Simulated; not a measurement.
# Os4As8, a composed functional: a self-consistent calculation at fixed positions

Program: an electronic-structure code (development build), plane waves with its own PAW datasets. The cell is a slab in vacuum. It was generated, and needn't be a real material.

## Input

Lengths are in Å, energies in eV and positions fractional. Keys for the starting density, mixing and convergence are left out.

```yaml
crystal:
  lattice:
    - [3.040716, 0.0, 0.0]
    - [0.03849, 5.345921, 0.0]
    - [0.0, 0.0, 20.17327]
  atoms:
    - { symbol: Os, position: [0.010917, 0.003795, 0.227948] }
    - { symbol: Os, position: [0.029754, 0.033527, 0.53454] }
    - { symbol: Os, position: [0.503744, 0.499279, 0.075261] }
    - { symbol: Os, position: [0.517037, 0.525932, 0.380157] }
    - { symbol: As, position: [0.002764, 0.184453, 0.036227] }
    - { symbol: As, position: [0.036894, 0.194061, 0.345831] }
    - { symbol: As, position: [0.026927, 0.848746, 0.120196] }
    - { symbol: As, position: [0.035048, 0.830986, 0.423104] }
    - { symbol: As, position: [0.543307, 0.680857, 0.270527] }
    - { symbol: As, position: [0.550275, 0.706926, 0.579751] }
    - { symbol: As, position: [0.533686, 0.347158, 0.188538] }
    - { symbol: As, position: [0.562353, 0.326645, 0.49816] }
kpoints:
  mp_grid: { grid: [6, 4, 1], shift: [0.0, 0.5, 0.0] }
magnetization:
  spin_polarized: false
scf:
  occupations: { method: methfessel_paxton, width: 0.0105 }
  lower_state_search: "off"
hamiltonian:
  pseudopotentials: { kind: paw }
  xc: { exchange: r2scan, correlation: pbe }
basis:
  ecutwfc: 500
```

## Result

- Free energy: -84493.1433 eV per cell, -7041.0953 eV per atom (its zero depends on the PAW datasets)
- Energy extrapolated to zero smearing: -84493.1433 eV per cell
- Valence electrons: 184
- k-points at the start of the run: 12
- Spin: not polarised

Electrons near each atom are the smooth valence density's integral over a sphere (radii in Å: Os 1.40, As 1.40). The spheres may overlap, only waves up to 11 Å⁻¹ are summed, and the values aren't ionic charges.

| Atom | Electrons |
|---|---|
| Os 1 | 15.18 |
| Os 2 | 15.19 |
| Os 3 | 15.00 |
| Os 4 | 15.29 |
| As 5 | 14.34 |
| As 6 | 14.40 |
| As 7 | 14.42 |
| As 8 | 14.46 |
| As 9 | 14.55 |
| As 10 | 14.13 |
| As 11 | 14.38 |
| As 12 | 14.61 |

Long-wave Fourier components of the smooth valence density, as the integral over the cell of the density times exp(-iG·r), in electrons:

| h k l | d, Å | Re | Im |
|---|---|---|---|
| 0 0 1 | 20.173 | -31.1 | -84.3 |
| 0 0 2 | 10.087 | 23.7 | -21.2 |
| 0 0 3 | 6.724 | -14.3 | -7.99 |
| 0 1 0 | 5.346 | 1.08 | -1.06 |
| 0 1 1 | 5.168 | -6.28 | -8.72 |
| 0 1 -1 | 5.168 | -0.59 | -13.3 |
| 0 0 4 | 5.043 | 2.45 | -26.3 |
| 0 1 2 | 4.723 | 4.74 | -14.4 |
| 0 1 -2 | 4.723 | -3.80 | -4.82 |
| 0 1 3 | 4.185 | -17.0 | 12.3 |
| 0 1 -3 | 4.185 | -3.79 | -13.8 |
| 0 0 5 | 4.035 | 7.15 | 1.20 |
| 0 1 4 | 3.668 | 13.0 | -17.3 |
| 0 1 -4 | 3.668 | 14.3 | -23.6 |

This state isn't known to be the ground state.
